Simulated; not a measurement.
# Cd3Ir3Pr3, PBE: a self-consistent calculation at fixed positions

Program: an electronic-structure code (development build), plane waves with its own PAW datasets. The cell is a known structure type with other elements put in, then strained and with its atoms displaced. It was generated, and needn't be a real material.

## Input

Lengths are in Å, energies in eV and positions fractional. Keys for the starting density, mixing and convergence are left out.

```yaml
crystal:
  lattice:
    - [3.676497, 6.594065, 0.109043]
    - [-3.652816, 6.580392, -0.117177]
    - [0.11967, -0.002484, 3.953217]
  atoms:
    - { symbol: Cd, position: [0.755972, 0.249613, 0.492229] }
    - { symbol: Cd, position: [0.245059, 0.990355, 0.505793] }
    - { symbol: Cd, position: [0.996649, 0.741636, 0.493488] }
    - { symbol: Ir, position: [0.015674, 0.001631, 0.015577] }
    - { symbol: Pr, position: [0.41346, 0.586701, 0.989492] }
    - { symbol: Pr, position: [0.599289, 0.999646, 0.001338] }
    - { symbol: Pr, position: [0.001754, 0.41423, 0.998504] }
    - { symbol: Ir, position: [0.66913, 0.668729, 0.486563] }
    - { symbol: Ir, position: [0.332328, 0.340701, 0.48441] }
kpoints:
  mp_grid: { grid: [3, 3, 5], shift: [0.5, 0.5, 0.5] }
magnetization:
  spin_polarized: false
scf:
  occupations: { method: fermi_dirac }
  lower_state_search: "off"
hamiltonian:
  pseudopotentials: { kind: paw }
  xc: pbe
basis:
  ecutwfc: 420
```

## Result

- Free energy: -81375.6394 eV per cell, -9041.7377 eV per atom (its zero depends on the PAW datasets)
- Energy extrapolated to zero smearing: -81375.0423 eV per cell
- Valence electrons: 150
- k-points at the start of the run: 23
- Spin: not polarised

Electrons near each atom are the smooth valence density's integral over a sphere (radii in Å: Cd 1.40, Ir 1.40, Pr 1.40). The spheres may overlap, only waves up to 11 Å⁻¹ are summed, and the values aren't ionic charges.

| Atom | Electrons |
|---|---|
| Cd 1 | 19.00 |
| Cd 2 | 19.03 |
| Cd 3 | 18.99 |
| Ir 4 | 16.08 |
| Pr 5 | 10.50 |
| Pr 6 | 10.48 |
| Pr 7 | 10.52 |
| Ir 8 | 15.99 |
| Ir 9 | 15.98 |

Long-wave Fourier components of the smooth valence density, as its integral over the cell times exp(-iG·r), in electrons:

| h k l | d, Å | Re | Im |
|---|---|---|---|
| 1 1 0 | 6.587 | 11.4 | -0.93 |
| 1 0 0 | 6.408 | 12.6 | -0.45 |
| 0 1 0 | 6.388 | 9.24 | 1.46 |
| 0 0 1 | 3.948 | -36.3 | -3.83 |
| 2 1 0 | 3.772 | 9.96 | 10.8 |
| 1 2 0 | 3.760 | 13.9 | -20.9 |
| 1 -1 0 | 3.659 | 10.8 | -15.9 |
| 1 0 1 | 3.443 | 3.48 | -2.07 |
| 0 1 -1 | 3.442 | 4.68 | -1.33 |
| 1 1 -1 | 3.388 | 1.67 | -0.32 |
| 1 1 1 | 3.384 | 4.07 | -0.85 |
| 2 2 0 | 3.294 | -2.86 | -7.79 |
| 1 0 -1 | 3.284 | 0.77 | -0.13 |
| 0 1 1 | 3.280 | 3.55 | -1.21 |

This state isn't known to be the ground state.
